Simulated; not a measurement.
# ZrF6Zn2, a composed functional: a self-consistent calculation at fixed positions

Program: an electronic-structure code (development build), plane waves with its own PAW datasets. The cell is a known structure type with other elements put in, at an estimated volume. It was generated, and needn't be a real material.

## Input

Lengths are in Å, energies in eV and positions fractional. Keys for the starting density, mixing and convergence are left out.

```yaml
crystal:
  lattice:
    - [2.785432, 4.824508, 0.0]
    - [-2.785432, 4.824508, 0.0]
    - [0.0, 0.0, 4.354139]
  atoms:
    - { symbol: Zr, position: [0.0, 0.0, 0.0] }
    - { symbol: F, position: [0.16, 0.68, 0.198] }
    - { symbol: F, position: [0.16, 0.16, 0.198] }
    - { symbol: F, position: [0.68, 0.16, 0.198] }
    - { symbol: F, position: [0.84, 0.32, 0.802] }
    - { symbol: F, position: [0.32, 0.84, 0.802] }
    - { symbol: F, position: [0.84, 0.84, 0.802] }
    - { symbol: Zn, position: [0.3333, 0.3334, 0.692] }
    - { symbol: Zn, position: [0.6667, 0.6666, 0.308] }
kpoints:
  mp_grid: { grid: [4, 4, 4], shift: [0.0, 0.0, 0.5] }
magnetization:
  spin_polarized: false
scf:
  occupations: { method: fermi_dirac }
  lower_state_search: "off"
hamiltonian:
  pseudopotentials: { kind: paw }
  xc: { exchange: r2scan, correlation: pbe }
basis:
  ecutwfc: 500
```

## Result

- Free energy: -15701.9968 eV per cell, -1744.6663 eV per atom (its zero depends on the PAW datasets)
- Energy extrapolated to zero smearing: -15701.9434 eV per cell
- Valence electrons: 78
- k-points at the start of the run: 20
- Spin: not polarised

Electrons near each atom are the smooth valence density's integral over a sphere (radii in Å: Zr 1.40, F 0.96, Zn 1.40). The spheres may overlap, only waves up to 11 Å⁻¹ are summed, and the values aren't ionic charges.

| Atom | Electrons |
|---|---|
| Zr 1 | 13.58 |
| F 2 | 6.92 |
| F 3 | 6.92 |
| F 4 | 6.92 |
| F 5 | 6.92 |
| F 6 | 6.92 |
| F 7 | 6.92 |
| Zn 8 | 10.56 |
| Zn 9 | 10.56 |

Long-wave Fourier components of the smooth valence density, as its integral over the cell times exp(-iG·r), in electrons:

| h k l | d, Å | Re | Im |
|---|---|---|---|
| 0 1 0 | 4.824 | 6.88 | 0.00 |
| 1 0 0 | 4.824 | 6.88 | 0.00 |
| 1 1 0 | 4.824 | 6.88 | 0.00 |
| 0 0 1 | 4.354 | 13.3 | 0.00 |
| 0 1 1 | 3.232 | 17.4 | 0.00 |
| 0 1 -1 | 3.232 | 6.44 | 0.00 |
| 1 0 1 | 3.232 | 17.4 | 0.00 |
| 1 0 -1 | 3.232 | 6.43 | 0.00 |
| 1 1 1 | 3.232 | 6.43 | 0.00 |
| 1 1 -1 | 3.232 | 17.4 | 0.00 |
| 1 -1 0 | 2.785 | 11.1 | 0.00 |
| 1 2 0 | 2.785 | 11.1 | 0.00 |
| 2 1 0 | 2.785 | 11.1 | 0.00 |
| 0 2 0 | 2.412 | -17.2 | 0.00 |

This state isn't known to be the ground state.
